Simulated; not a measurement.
# I4F4O8, a composed functional: a self-consistent calculation at fixed positions

Program: an electronic-structure code (development build), plane waves with its own PAW datasets. The cell is disordered. It was generated, and needn't be a real material.

## Input

Lengths are in Å, energies in eV and positions fractional. Keys for the starting density, mixing and convergence are left out.

```yaml
crystal:
  lattice:
    - [5.52758, 0.18636, 0.187679]
    - [-0.888077, 6.290717, -0.084938]
    - [0.174061, -0.19186, 6.998574]
  atoms:
    - { symbol: I, position: [0.708137, 0.157619, 0.436155] }
    - { symbol: I, position: [0.311455, 0.752676, 0.850056] }
    - { symbol: I, position: [0.300929, 0.246003, 0.779753] }
    - { symbol: I, position: [0.644502, 0.654776, 0.458895] }
    - { symbol: F, position: [0.179865, 0.115757, 0.429271] }
    - { symbol: F, position: [0.773092, 0.42059, 0.155298] }
    - { symbol: F, position: [0.818529, 0.173229, 0.804366] }
    - { symbol: F, position: [0.865286, 0.822606, 0.977086] }
    - { symbol: O, position: [0.197784, 0.798662, 0.482679] }
    - { symbol: O, position: [0.116427, 0.582778, 0.176736] }
    - { symbol: O, position: [0.596251, 0.133335, 0.054806] }
    - { symbol: O, position: [0.938654, 0.456879, 0.670238] }
    - { symbol: O, position: [0.197527, 0.443007, 0.433414] }
    - { symbol: O, position: [0.680316, 0.518401, 0.896297] }
    - { symbol: O, position: [0.062246, 0.23265, 0.131398] }
    - { symbol: O, position: [0.998883, 0.88954, 0.248354] }
kpoints:
  mp_grid: { grid: [4, 3, 3], shift: [0.0, 0.0, 0.0] }
magnetization:
  spin_polarized: false
scf:
  occupations: { method: fermi_dirac }
  lower_state_search: "off"
hamiltonian:
  pseudopotentials: { kind: paw }
  xc:
    exchange: { pbe: { weight: 1.0, kappa: 0.747, mu: 0.2276 } }
    correlation: pbe
basis:
  ecutwfc: 420
```

## Result

- Free energy: -37803.2608 eV per cell, -2362.7038 eV per atom (its zero depends on the PAW datasets)
- Energy extrapolated to zero smearing: -37802.9799 eV per cell
- Valence electrons: 144
- k-points at the start of the run: 19
- Spin: not polarised

Electrons near each atom are the smooth valence density's integral over a sphere (radii in Å: I 1.40, F 0.96, O 0.95). The spheres may overlap, only waves up to 11 Å⁻¹ are summed, and the values aren't ionic charges.

| Atom | Electrons |
|---|---|
| I 1 | 14.69 |
| I 2 | 14.67 |
| I 3 | 14.66 |
| I 4 | 14.71 |
| F 5 | 6.50 |
| F 6 | 6.47 |
| F 7 | 6.51 |
| F 8 | 6.47 |
| O 9 | 5.19 |
| O 10 | 5.13 |
| O 11 | 5.15 |
| O 12 | 5.20 |
| O 13 | 5.16 |
| O 14 | 5.16 |
| O 15 | 5.14 |
| O 16 | 5.14 |

Long-wave Fourier components of the smooth valence density, as the integral over the cell of the density times exp(-iG·r), in electrons:

| h k l | d, Å | Re | Im |
|---|---|---|---|
| 0 0 1 | 6.987 | -7.32 | 4.74 |
| 0 1 0 | 6.313 | -5.08 | -8.43 |
| 1 0 0 | 5.494 | 5.01 | 3.78 |
| 0 1 -1 | 4.775 | -2.01 | 4.62 |
| 0 1 1 | 4.598 | 2.09 | 0.52 |
| 1 0 1 | 4.436 | 19.0 | -15.3 |
| 1 -1 0 | 4.377 | -5.02 | -0.71 |
| 1 0 -1 | 4.211 | -10.6 | 8.69 |
| 1 1 0 | 3.945 | 7.64 | -4.92 |
| 1 -1 1 | 3.830 | -6.51 | -5.79 |
| 1 -1 -1 | 3.599 | -2.66 | -4.37 |
| 0 0 2 | 3.493 | 8.39 | 26.1 |
| 1 1 1 | 3.457 | 6.55 | 3.08 |
| 1 1 -1 | 3.414 | -2.98 | 8.38 |

This state isn't known to be the ground state.
